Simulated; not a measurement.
# In8Bi4, r2SCAN: a self-consistent calculation at fixed positions

Program: an electronic-structure code (development build), plane waves with its own PAW datasets. The cell is a slab in vacuum. It was generated, and needn't be a real material.

## Input

Lengths are in Å, energies in eV and positions fractional. Keys for the starting density, mixing and convergence are left out.

```yaml
crystal:
  lattice:
    - [5.51679, 0.0, 0.0]
    - [-2.859422, -4.777113, 0.0]
    - [0.0, 0.0, 22.351721]
  atoms:
    - { symbol: In, position: [0.950344, 0.962263, 0.255344] }
    - { symbol: In, position: [0.956589, 0.946139, 0.562803] }
    - { symbol: In, position: [0.97992, 0.976728, 0.108257] }
    - { symbol: In, position: [0.948763, 0.949607, 0.409252] }
    - { symbol: In, position: [0.638225, 0.340192, 0.189281] }
    - { symbol: In, position: [0.684689, 0.3316, 0.487558] }
    - { symbol: In, position: [0.315142, 0.63324, 0.043481] }
    - { symbol: In, position: [0.297432, 0.604924, 0.333139] }
    - { symbol: Bi, position: [0.624415, 0.289862, 0.039822] }
    - { symbol: Bi, position: [0.64677, 0.287236, 0.334209] }
    - { symbol: Bi, position: [0.292313, 0.595787, 0.184244] }
    - { symbol: Bi, position: [0.327251, 0.642715, 0.482045] }
kpoints:
  mp_grid: { grid: [4, 4, 1], shift: [0.5, 0.5, 0.0] }
magnetization:
  spin_polarized: false
scf:
  occupations: { method: cold, width: 0.0123 }
  lower_state_search: "off"
hamiltonian:
  pseudopotentials: { kind: paw }
  xc: r2scan
basis:
  ecutwfc: 500
```

## Result

- Free energy: -94536.9290 eV per cell, -7878.0774 eV per atom (its zero depends on the PAW datasets)
- Energy extrapolated to zero smearing: -94536.9287 eV per cell
- Valence electrons: 164
- k-points at the start of the run: 8
- Spin: not polarised

Electrons near each atom are the smooth valence density's integral over a sphere (radii in Å: In 1.40, Bi 1.40). The spheres may overlap, only waves up to 11 Å⁻¹ are summed, and the values aren't ionic charges.

| Atom | Electrons |
|---|---|
| In 1 | 11.32 |
| In 2 | 11.25 |
| In 3 | 11.30 |
| In 4 | 11.31 |
| In 5 | 11.37 |
| In 6 | 11.34 |
| In 7 | 11.33 |
| In 8 | 11.34 |
| Bi 9 | 12.79 |
| Bi 10 | 12.82 |
| Bi 11 | 12.88 |
| Bi 12 | 12.81 |

Long-wave Fourier components of the smooth valence density, as its integral over the cell times exp(-iG·r), in electrons:

| h k l | d, Å | Re | Im |
|---|---|---|---|
| 0 0 1 | 22.352 | -17.1 | -82.1 |
| 0 0 2 | 11.176 | 21.5 | -12.8 |
| 0 0 3 | 7.451 | -11.3 | -15.3 |
| 0 0 4 | 5.588 | 14.3 | -16.5 |
| 1 -1 0 | 4.821 | 2.32 | 3.48 |
| 0 1 0 | 4.777 | -8.07 | -0.02 |
| 1 0 0 | 4.734 | -1.74 | 4.40 |
| 1 -1 1 | 4.713 | -3.52 | -1.10 |
| 1 -1 -1 | 4.713 | -9.51 | -3.10 |
| 0 1 1 | 4.672 | -9.93 | 2.59 |
| 0 1 -1 | 4.672 | -4.27 | -15.0 |
| 1 0 1 | 4.631 | -10.3 | -2.15 |
| 1 0 -1 | 4.631 | -10.8 | -9.78 |
| 0 0 5 | 4.470 | -2.11 | -3.98 |

This state isn't known to be the ground state.
